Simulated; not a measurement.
# ScI, PBE: a self-consistent calculation at fixed positions

Program: an electronic-structure code (development build), plane waves with its own PAW datasets. The cell is a known structure type with other elements put in, at an estimated volume. It was generated, and needn't be a real material.

## Input

Lengths are in Å, energies in eV and positions fractional. Keys for the starting density, mixing and convergence are left out.

```yaml
crystal:
  lattice:
    - [0.0, 3.125489, 3.125489]
    - [3.125489, 0.0, 3.125489]
    - [3.125489, 3.125489, 0.0]
  atoms:
    - { symbol: Sc, position: [0.0, 0.0, 0.0] }
    - { symbol: I, position: [0.5, 0.5, 0.5] }
kpoints:
  mp_grid: { grid: [5, 5, 5], shift: [0.0, 0.0, 0.0] }
magnetization:
  spin_polarized: false
scf:
  occupations: { method: fermi_dirac, width: 0.0526 }
  lower_state_search: "off"
hamiltonian:
  pseudopotentials: { kind: paw }
  xc: pbe
basis:
  ecutwfc: 420
```

## Result

- Free energy: -9649.0782 eV per cell, -4824.5391 eV per atom (its zero depends on the PAW datasets)
- Energy extrapolated to zero smearing: -9649.0606 eV per cell
- Valence electrons: 28
- k-points at the start of the run: 10
- Spin: not polarised

Electrons near each atom are the smooth valence density's integral over a sphere (radii in Å: Sc 1.40, I 1.40). The spheres may overlap, only waves up to 11 Å⁻¹ are summed, and the values aren't ionic charges.

| Atom | Electrons |
|---|---|
| Sc 1 | 9.42 |
| I 2 | 15.12 |

Long-wave Fourier components of the smooth valence density, as its integral over the cell times exp(-iG·r), in electrons:

| h k l | d, Å | Re | Im |
|---|---|---|---|
| 0 0 1 | 3.609 | -4.35 | 0.00 |
| 0 1 0 | 3.609 | -4.35 | 0.00 |
| 1 0 0 | 3.609 | -4.35 | 0.00 |
| 1 1 1 | 3.609 | -4.35 | 0.00 |
| 0 1 1 | 3.126 | 16.9 | 0.00 |
| 1 0 1 | 3.126 | 16.9 | 0.00 |
| 1 1 0 | 3.126 | 16.9 | 0.00 |
| 0 1 -1 | 2.210 | 12.1 | 0.00 |
| 1 0 -1 | 2.210 | 12.1 | 0.00 |
| 1 1 2 | 2.210 | 12.1 | 0.00 |
| 1 2 1 | 2.210 | 12.1 | 0.00 |
| 1 -1 0 | 2.210 | 12.1 | 0.00 |
| 2 1 1 | 2.210 | 12.1 | 0.00 |
| 0 1 2 | 1.885 | -2.13 | 0.00 |

This state isn't known to be the ground state.
